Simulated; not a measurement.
# SmRu3B2, a composed functional: a self-consistent calculation at fixed positions

Program: an electronic-structure code (development build), plane waves with its own PAW datasets. The cell is a known structure type with other elements put in, then strained and with its atoms displaced. It was generated, and needn't be a real material.

## Input

Lengths are in Å, energies in eV and positions fractional. Keys for the starting density, mixing and convergence are left out.

```yaml
crystal:
  lattice:
    - [5.626971, 0.008666, -0.190884]
    - [-2.805981, 5.056916, 0.110877]
    - [-0.104786, 0.009784, 3.096625]
  atoms:
    - { symbol: Sm, position: [0.01377, 0.002477, 0.011108] }
    - { symbol: Ru, position: [0.506494, 0.000321, 0.479153] }
    - { symbol: Ru, position: [0.501425, 0.489256, 0.521856] }
    - { symbol: Ru, position: [0.994395, 0.506511, 0.490458] }
    - { symbol: B, position: [0.34162, 0.684165, 0.004768] }
    - { symbol: B, position: [0.673627, 0.337572, 0.022962] }
kpoints:
  mp_grid: { grid: [4, 4, 6], shift: [0.5, 0.0, 0.5] }
magnetization:
  spin_polarized: false
scf:
  occupations: { method: fermi_dirac }
  lower_state_search: "off"
hamiltonian:
  pseudopotentials: { kind: paw }
  xc:
    exchange: { pbe: { weight: 1.0, kappa: 0.501, mu: 0.178 } }
    correlation: lda
basis:
  ecutwfc: 420
```

## Result

- Free energy: -26249.4216 eV per cell, -4374.9036 eV per atom (its zero depends on the PAW datasets)
- Energy extrapolated to zero smearing: -26249.0705 eV per cell
- Valence electrons: 70
- k-points at the start of the run: 48
- Spin: not polarised

Electrons near each atom are the smooth valence density's integral over a sphere (radii in Å: Sm 1.40, Ru 1.40, B 1.15). The spheres may overlap, only waves up to 11 Å⁻¹ are summed, and the values aren't ionic charges.

| Atom | Electrons |
|---|---|
| Sm 1 | 13.76 |
| Ru 2 | 15.27 |
| Ru 3 | 15.25 |
| Ru 4 | 15.29 |
| B 5 | 2.87 |
| B 6 | 3.03 |

Long-wave Fourier components of the smooth valence density, as its integral over the cell times exp(-iG·r), in electrons:

| h k l | d, Å | Re | Im |
|---|---|---|---|
| 0 1 0 | 5.061 | -2.87 | -0.43 |
| 1 0 0 | 4.919 | -3.12 | 0.16 |
| 1 -1 0 | 4.905 | -3.23 | -2.43 |
| 0 0 1 | 3.091 | -17.8 | -1.45 |
| 1 1 0 | 2.897 | 1.39 | -0.19 |
| 1 -2 0 | 2.888 | 1.46 | 2.57 |
| 2 -1 0 | 2.809 | 1.29 | -2.29 |
| 1 -1 -1 | 2.692 | 15.2 | -2.03 |
| 1 0 -1 | 2.686 | 14.9 | -0.33 |
| 0 1 1 | 2.646 | 15.0 | -2.01 |
| 0 1 -1 | 2.631 | 14.9 | 2.39 |
| 1 0 1 | 2.553 | 14.3 | -2.23 |
| 1 -1 1 | 2.545 | 14.2 | 2.70 |
| 0 2 0 | 2.531 | 30.1 | 0.38 |

This state isn't known to be the ground state.
